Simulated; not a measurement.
# BiAgRb2Cl6, a composed functional: a self-consistent calculation at fixed positions

Program: an electronic-structure code (development build), plane waves with its own PAW datasets. The cell is a known structure type with other elements put in, then strained and with its atoms displaced. It was generated, and needn't be a real material.

## Input

Lengths are in Å, energies in eV and positions fractional. Keys for the starting density, mixing and convergence are left out.

```yaml
crystal:
  lattice:
    - [0.13362, 5.56513, 5.457125]
    - [5.479781, 0.122556, 5.468189]
    - [5.410161, 5.506574, 0.192176]
  atoms:
    - { symbol: Bi, position: [0.973052, 0.036506, 0.998792] }
    - { symbol: Ag, position: [0.460922, 0.540559, 0.492849] }
    - { symbol: Rb, position: [0.730911, 0.76216, 0.752049] }
    - { symbol: Rb, position: [0.234168, 0.272158, 0.264983] }
    - { symbol: Cl, position: [0.770954, 0.739951, 0.230952] }
    - { symbol: Cl, position: [0.259672, 0.228681, 0.750455] }
    - { symbol: Cl, position: [0.266518, 0.738567, 0.769074] }
    - { symbol: Cl, position: [0.743157, 0.256752, 0.234546] }
    - { symbol: Cl, position: [0.743802, 0.240005, 0.760389] }
    - { symbol: Cl, position: [0.237307, 0.758318, 0.231655] }
kpoints:
  mp_grid: { grid: [3, 3, 3], shift: [0.5, 0.5, 0.5] }
magnetization:
  spin_polarized: false
scf:
  occupations: { method: fermi_dirac }
  lower_state_search: "off"
hamiltonian:
  pseudopotentials: { kind: paw }
  xc: { exchange: slater, correlation: pbe }
basis:
  ecutwfc: 420
```

## Result

- Free energy: -31816.2148 eV per cell, -3181.6215 eV per atom (its zero depends on the PAW datasets)
- Energy extrapolated to zero smearing: -31816.2148 eV per cell
- Valence electrons: 94
- k-points at the start of the run: 14
- Spin: not polarised

Electrons near each atom are the smooth valence density's integral over a sphere (radii in Å: Bi 1.40, Ag 1.40, Rb 1.40, Cl 1.28). The spheres may overlap, only waves up to 11 Å⁻¹ are summed, and the values aren't ionic charges.

| Atom | Electrons |
|---|---|
| Bi 1 | 12.73 |
| Ag 2 | 17.84 |
| Rb 3 | 7.40 |
| Rb 4 | 7.40 |
| Cl 5 | 6.12 |
| Cl 6 | 6.14 |
| Cl 7 | 6.12 |
| Cl 8 | 6.17 |
| Cl 9 | 6.13 |
| Cl 10 | 6.13 |

Long-wave Fourier components of the smooth valence density, as its integral over the cell times exp(-iG·r), in electrons:

| h k l | d, Å | Re | Im |
|---|---|---|---|
| 1 1 1 | 6.415 | -1.14 | -1.20 |
| 0 1 0 | 6.226 | -4.44 | 1.72 |
| 1 0 0 | 6.205 | -4.68 | -2.16 |
| 0 0 1 | 6.117 | -2.07 | -0.55 |
| 1 0 1 | 5.472 | 25.4 | 4.16 |
| 0 1 1 | 5.375 | 25.6 | -1.74 |
| 1 1 0 | 5.362 | 26.2 | -0.35 |
| 2 1 1 | 3.895 | 25.1 | 4.26 |
| 1 2 1 | 3.869 | 25.0 | -8.10 |
| 1 1 2 | 3.856 | 25.9 | 0.01 |
| 1 -1 0 | 3.814 | 22.7 | 11.2 |
| 0 1 -1 | 3.768 | 24.5 | -7.05 |
| 1 0 -1 | 3.727 | 24.8 | 7.98 |
| 2 1 2 | 3.341 | -4.51 | -3.68 |

This state isn't known to be the ground state.
